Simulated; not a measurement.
# Ir2P2, PBE0: a self-consistent calculation at fixed positions

Program: an electronic-structure code (development build), plane waves with its own PAW datasets. The cell is a known structure type with other elements put in, at an estimated volume. It was generated, and needn't be a real material.

## Input

Lengths are in Å, energies in eV and positions fractional. Keys for the starting density, mixing and convergence are left out.

```yaml
crystal:
  lattice:
    - [2.78751, 0.0, 0.0]
    - [0.0, 3.615369, 0.0]
    - [0.0, 0.0, 6.145775]
  atoms:
    - { symbol: Ir, position: [0.25, 0.75, 0.4527] }
    - { symbol: Ir, position: [0.75, 0.25, 0.5473] }
    - { symbol: P, position: [0.25, 0.25, 0.2213] }
    - { symbol: P, position: [0.75, 0.75, 0.7787] }
kpoints:
  mp_grid: { grid: [4, 3, 2], shift: [0, 0, 0] }
magnetization:
  spin_polarized: false
scf:
  occupations: { method: fermi_dirac }
hamiltonian:
  pseudopotentials: { kind: paw }
  xc: pbe0
basis:
  ecutwfc: 420
```

## Result

The hybrid ran on the mesh above. Its free energy and density were then corrected to a 6×5×3 mesh, by adding the change that a PBE run showed between the two meshes.

- Free energy: -25377.4351 eV per cell, -6344.3588 eV per atom (its zero depends on the PAW datasets)
- Valence electrons: 44
- k-points at the start of the run: 12
- Spin: not polarised

Electrons near each atom are the smooth valence density's integral over a sphere (radii in Å: Ir 1.40, P 1.39). The spheres may overlap, only waves up to 11 Å⁻¹ are summed, and the values aren't ionic charges.

| Atom | Electrons |
|---|---|
| Ir 1 | 17.32 |
| Ir 2 | 17.32 |
| P 3 | 5.00 |
| P 4 | 5.00 |

Long-wave Fourier components of the smooth valence density, as its integral over the cell times exp(-iG·r), in electrons:

| h k l | d, Å | Re | Im |
|---|---|---|---|
| 0 0 1 | 6.146 | -26.8 | 0.00 |
| 0 1 1 | 3.116 | 2.44 | 0.00 |
| 0 1 -1 | 3.116 | -2.44 | 0.00 |
| 0 0 2 | 3.073 | 13.5 | 0.00 |
| 1 0 1 | 2.539 | -7.03 | 0.00 |
| 1 0 -1 | 2.539 | 7.03 | 0.00 |
| 0 1 2 | 2.341 | -8.70 | 0.00 |
| 0 1 -2 | 2.341 | 8.70 | 0.00 |
| 1 1 0 | 2.208 | 12.3 | 0.00 |
| 1 -1 0 | 2.208 | -12.3 | 0.00 |
| 1 1 1 | 2.078 | -11.9 | 0.00 |
| 1 1 -1 | 2.078 | -11.9 | 0.00 |
| 1 -1 1 | 2.078 | 11.9 | 0.00 |
| 1 -1 -1 | 2.078 | 11.9 | 0.00 |

This state isn't known to be the ground state.
